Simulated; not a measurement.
# CaRb3Be2F8, a composed functional: a self-consistent calculation at fixed positions

Program: an electronic-structure code (development build), plane waves with its own PAW datasets. The cell is a known structure type with other elements put in, at an estimated volume. It was generated, and needn't be a real material.

## Input

Lengths are in Å, energies in eV and positions fractional. Keys for the starting density, mixing and convergence are left out.

```yaml
crystal:
  lattice:
    - [5.858226, 0.0, 0.0]
    - [-2.929113, 5.073375, 0.0]
    - [0.0, 0.0, 7.625281]
  atoms:
    - { symbol: Ca, position: [0.0, 0.0, 0.0] }
    - { symbol: Rb, position: [0.0, 0.0, 0.5] }
    - { symbol: Rb, position: [0.3333, 0.6667, 0.145] }
    - { symbol: Rb, position: [0.6667, 0.3333, 0.855] }
    - { symbol: Be, position: [0.3333, 0.6667, 0.743] }
    - { symbol: Be, position: [0.6667, 0.3333, 0.257] }
    - { symbol: F, position: [0.3333, 0.6667, 0.542] }
    - { symbol: F, position: [0.6667, 0.3333, 0.458] }
    - { symbol: F, position: [0.188, 0.812, 0.827] }
    - { symbol: F, position: [0.188, 0.376, 0.827] }
    - { symbol: F, position: [0.624, 0.812, 0.827] }
    - { symbol: F, position: [0.812, 0.188, 0.173] }
    - { symbol: F, position: [0.376, 0.188, 0.173] }
    - { symbol: F, position: [0.812, 0.624, 0.173] }
kpoints:
  mp_grid: { grid: [4, 4, 3], shift: [0.0, 0.0, 0.5] }
magnetization:
  spin_polarized: false
scf:
  occupations: { method: gaussian, width: 0.1172 }
  lower_state_search: "off"
hamiltonian:
  pseudopotentials: { kind: paw }
  xc:
    exchange: { pbe: { weight: 1.0, kappa: 1.111, mu: 0.2433 } }
    correlation: pbesol
basis:
  ecutwfc: 420
```

## Result

- Free energy: -18420.6639 eV per cell, -1315.7617 eV per atom (its zero depends on the PAW datasets)
- Energy extrapolated to zero smearing: -18420.6449 eV per cell
- Valence electrons: 97
- k-points at the start of the run: 17
- Spin: not polarised

Electrons near each atom are the smooth valence density's integral over a sphere (radii in Å: Ca 1.40, Rb 1.40, Be 1.31, F 0.96). The spheres may overlap, only waves up to 11 Å⁻¹ are summed, and the values aren't ionic charges.

| Atom | Electrons |
|---|---|
| Ca 1 | 8.58 |
| Rb 2 | 7.45 |
| Rb 3 | 7.51 |
| Rb 4 | 7.51 |
| Be 5 | 5.12 |
| Be 6 | 5.12 |
| F 7 | 6.75 |
| F 8 | 6.75 |
| F 9 | 6.78 |
| F 10 | 6.78 |
| F 11 | 6.78 |
| F 12 | 6.78 |
| F 13 | 6.78 |
| F 14 | 6.78 |

Long-wave Fourier components of the smooth valence density, as its integral over the cell times exp(-iG·r), in electrons:

| h k l | d, Å | Re | Im |
|---|---|---|---|
| 0 0 1 | 7.625 | 16.0 | 0.00 |
| 1 0 0 | 5.073 | 0.63 | 0.00 |
| 0 1 0 | 5.073 | 0.63 | 0.00 |
| 1 -1 0 | 5.073 | 0.61 | 0.00 |
| 1 0 1 | 4.224 | 13.3 | 0.00 |
| 1 0 -1 | 4.224 | -5.05 | 0.00 |
| 0 1 1 | 4.224 | -5.05 | 0.00 |
| 0 1 -1 | 4.224 | 13.3 | 0.00 |
| 1 -1 1 | 4.224 | -5.05 | 0.00 |
| 1 -1 -1 | 4.224 | 13.3 | 0.00 |
| 0 0 2 | 3.813 | -2.13 | 0.00 |
| 0 1 2 | 3.048 | 7.90 | 0.00 |
| 0 1 -2 | 3.048 | 4.71 | 0.00 |
| 1 0 2 | 3.048 | 4.71 | 0.00 |

This state isn't known to be the ground state.
